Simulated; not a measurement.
# BaTb2CoO5, PBE: a self-consistent calculation at fixed positions

Program: an electronic-structure code (development build), plane waves with its own PAW datasets. The cell is a known structure type with other elements put in, then strained and with its atoms displaced. It was generated, and needn't be a real material.

## Input

Lengths are in Å, energies in eV and positions fractional. Keys for the starting density, mixing and convergence are left out.

```yaml
crystal:
  lattice:
    - [0.158821, 5.761259, 0.018226]
    - [3.832869, 0.102177, 0.00506]
    - [1.988047, 2.913647, -5.67852]
  atoms:
    - { symbol: Ba, position: [0.023105, 0.940358, 0.016789] }
    - { symbol: Tb, position: [0.70408, 0.168535, 0.634283] }
    - { symbol: Tb, position: [0.275355, 0.849375, 0.375687] }
    - { symbol: Co, position: [0.505716, 0.535922, 0.019598] }
    - { symbol: O, position: [0.46716, 0.980294, 0.013076] }
    - { symbol: O, position: [0.091395, 0.31506, 0.32946] }
    - { symbol: O, position: [0.569982, 0.368606, 0.327105] }
    - { symbol: O, position: [0.881639, 0.6654, 0.69507] }
    - { symbol: O, position: [0.379468, 0.675963, 0.706109] }
kpoints:
  mp_grid: { grid: [4, 5, 3], shift: [0.5, 0.0, 0.0] }
magnetization:
  spin_polarized: true
scf:
  occupations: { method: fermi_dirac, width: 0.0219 }
hamiltonian:
  pseudopotentials: { kind: paw }
  xc: pbe
basis:
  ecutwfc: 420
```

## Result

- Free energy: -33809.1705 eV per cell, -3756.5745 eV per atom (its zero depends on the PAW datasets)
- Energy extrapolated to zero smearing: -33809.1620 eV per cell
- Valence electrons: 95
- k-points at the start of the run: 30
- Spin: collinear
- Total spin moment of the cell: about 2.5 μB

Electrons near each atom are the smooth valence density's integral over a sphere (radii in Å: Ba 1.40, Tb 1.40, Co 1.39, O 0.95). The spheres may overlap, only waves up to 11 Å⁻¹ are summed, and the values aren't ionic charges. The spin moments are the program's own, from other spheres that don't overlap.

| Atom | Electrons | Spin moment, μB |
|---|---|---|
| Ba 1 | 7.43 | 0.00 |
| Tb 2 | 17.00 | -5.84 |
| Tb 3 | 17.16 | 5.83 |
| Co 4 | 17.27 | 1.82 |
| O 5 | 5.94 | 0.09 |
| O 6 | 5.75 | 0.07 |
| O 7 | 5.61 | 0.10 |
| O 8 | 5.70 | 0.04 |
| O 9 | 5.59 | 0.06 |

Long-wave Fourier components of the smooth valence density, as its integral over the cell times exp(-iG·r), in electrons:

| h k l | d, Å | Re | Im |
|---|---|---|---|
| 0 0 1 | 5.690 | -2.91 | -1.59 |
| 1 0 0 | 5.149 | -21.2 | -2.75 |
| 1 0 1 | 5.123 | -31.6 | -0.08 |
| 0 1 0 | 3.631 | -0.18 | 5.14 |
| 0 1 1 | 3.626 | -8.81 | 6.99 |
| 1 1 1 | 3.270 | -13.5 | -5.03 |
| 1 0 -1 | 3.176 | 7.32 | -0.78 |
| 1 0 2 | 3.158 | 11.6 | 2.06 |
| 1 -1 0 | 3.111 | -9.31 | -2.42 |
| 2 0 1 | 2.877 | 22.5 | -2.78 |
| 0 0 2 | 2.845 | 5.96 | -2.09 |
| 1 1 0 | 2.842 | 26.6 | -4.78 |
| 1 1 2 | 2.829 | 24.4 | -5.94 |
| 1 -1 -1 | 2.731 | 27.6 | 7.00 |

This state isn't known to be the ground state. An open f shell has many self-consistent states, and a run often ends in a higher one.
